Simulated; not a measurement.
# Mg5I10Ca4H8, a composed functional: a self-consistent calculation at fixed positions

Program: an electronic-structure code (development build), plane waves with its own PAW datasets. The cell is a stack of two films. It was generated, and needn't be a real material.

## Input

Lengths are in Å, energies in eV and positions fractional. Keys for the starting density, mixing and convergence are left out.

```yaml
crystal:
  lattice:
    - [7.696984, -0.247342, 0.072432]
    - [-0.431341, -3.831693, -0.080078]
    - [0.235227, 0.473449, 24.386909]
  atoms:
    - { symbol: Mg, position: [0.935873, 0.949812, 0.126976] }
    - { symbol: Mg, position: [0.128324, 0.530036, 0.265022] }
    - { symbol: Mg, position: [0.364423, 0.224939, 0.423206] }
    - { symbol: Mg, position: [0.588908, 0.745064, 0.571317] }
    - { symbol: Mg, position: [0.808115, 0.438644, 0.723003] }
    - { symbol: I, position: [0.067769, 0.511787, 0.032461] }
    - { symbol: I, position: [0.278854, 0.064229, 0.184892] }
    - { symbol: I, position: [0.478085, 0.676594, 0.332817] }
    - { symbol: I, position: [0.709347, 0.289459, 0.485646] }
    - { symbol: I, position: [0.922994, 0.010872, 0.640326] }
    - { symbol: I, position: [0.595977, 0.783232, 0.056255] }
    - { symbol: I, position: [0.811596, 0.410233, 0.202625] }
    - { symbol: I, position: [0.039853, 0.039055, 0.355384] }
    - { symbol: I, position: [0.263625, 0.60549, 0.505604] }
    - { symbol: I, position: [0.47254, 0.202189, 0.662014] }
    - { symbol: Ca, position: [0.917021, 0.6417, 0.817188] }
    - { symbol: Ca, position: [0.384879, 0.092064, 0.82999] }
    - { symbol: Ca, position: [0.649684, 0.683067, 0.945644] }
    - { symbol: Ca, position: [0.140461, 0.104256, 0.943475] }
    - { symbol: H, position: [0.976341, 0.593678, 0.91427] }
    - { symbol: H, position: [0.441847, 0.197012, 0.968054] }
    - { symbol: H, position: [0.572655, 0.589885, 0.811854] }
    - { symbol: H, position: [0.053282, 0.137166, 0.852468] }
    - { symbol: H, position: [0.188212, 0.610044, 0.768071] }
    - { symbol: H, position: [0.695371, 0.160781, 0.887778] }
    - { symbol: H, position: [0.368139, 0.637265, 0.87963] }
    - { symbol: H, position: [0.858185, 0.148562, 0.777018] }
kpoints:
  mp_grid: { grid: [3, 5, 1], shift: [0.5, 0.5, 0.5] }
magnetization:
  spin_polarized: false
scf:
  occupations: { method: fermi_dirac }
  lower_state_search: "off"
hamiltonian:
  pseudopotentials: { kind: paw }
  xc: { exchange: { b88: 0.65, rpbe: 0.35 }, correlation: lyp }
basis:
  ecutwfc: 420
```

## Result

- Free energy: -92330.7123 eV per cell, -3419.6560 eV per atom (its zero depends on the PAW datasets)
- Energy extrapolated to zero smearing: -92330.7087 eV per cell
- Valence electrons: 268
- k-points at the start of the run: 8
- Spin: not polarised

Electrons near each atom are the smooth valence density's integral over a sphere (radii in Å: Mg 1.40, I 1.40, Ca 1.40, H 0.66). The spheres may overlap, only waves up to 11 Å⁻¹ are summed, and the values aren't ionic charges.

| Atom | Electrons |
|---|---|
| Mg 1 | 8.73 |
| Mg 2 | 8.73 |
| Mg 3 | 8.79 |
| Mg 4 | 8.69 |
| Mg 5 | 8.87 |
| I 6 | 15.23 |
| I 7 | 15.14 |
| I 8 | 15.14 |
| I 9 | 15.15 |
| I 10 | 15.16 |
| I 11 | 15.19 |
| I 12 | 15.18 |
| I 13 | 15.15 |
| I 14 | 15.20 |
| I 15 | 15.13 |
| Ca 16 | 8.48 |
| Ca 17 | 8.34 |
| Ca 18 | 8.42 |
| Ca 19 | 8.48 |
| H 20 | 0.65 |
| H 21 | 0.63 |
| H 22 | 0.62 |
| H 23 | 0.66 |
| H 24 | 0.60 |
| H 25 | 0.63 |
| H 26 | 0.66 |
| H 27 | 0.71 |

Long-wave Fourier components of the smooth valence density, as its integral over the cell times exp(-iG·r), in electrons:

| h k l | d, Å | Re | Im |
|---|---|---|---|
| 0 0 1 | 24.369 | -9.38 | -19.6 |
| 0 0 2 | 12.185 | 7.03 | -15.0 |
| 0 0 3 | 8.123 | 7.93 | 0.33 |
| 1 0 0 | 7.676 | 2.90 | 1.90 |
| 1 0 1 | 7.353 | 0.64 | -6.07 |
| 1 0 -1 | 7.290 | 43.2 | 13.1 |
| 1 0 2 | 6.539 | 7.84 | -5.59 |
| 1 0 -2 | 6.450 | -40.7 | 2.64 |
| 0 0 4 | 6.092 | 1.20 | 5.92 |
| 1 0 3 | 5.622 | 7.74 | 1.57 |
| 1 0 -3 | 5.537 | -4.39 | 2.30 |
| 0 0 5 | 4.874 | 2.92 | -13.6 |
| 1 0 4 | 4.808 | -1.82 | 4.50 |
| 1 0 -4 | 4.737 | 3.77 | -2.19 |

This state isn't known to be the ground state.
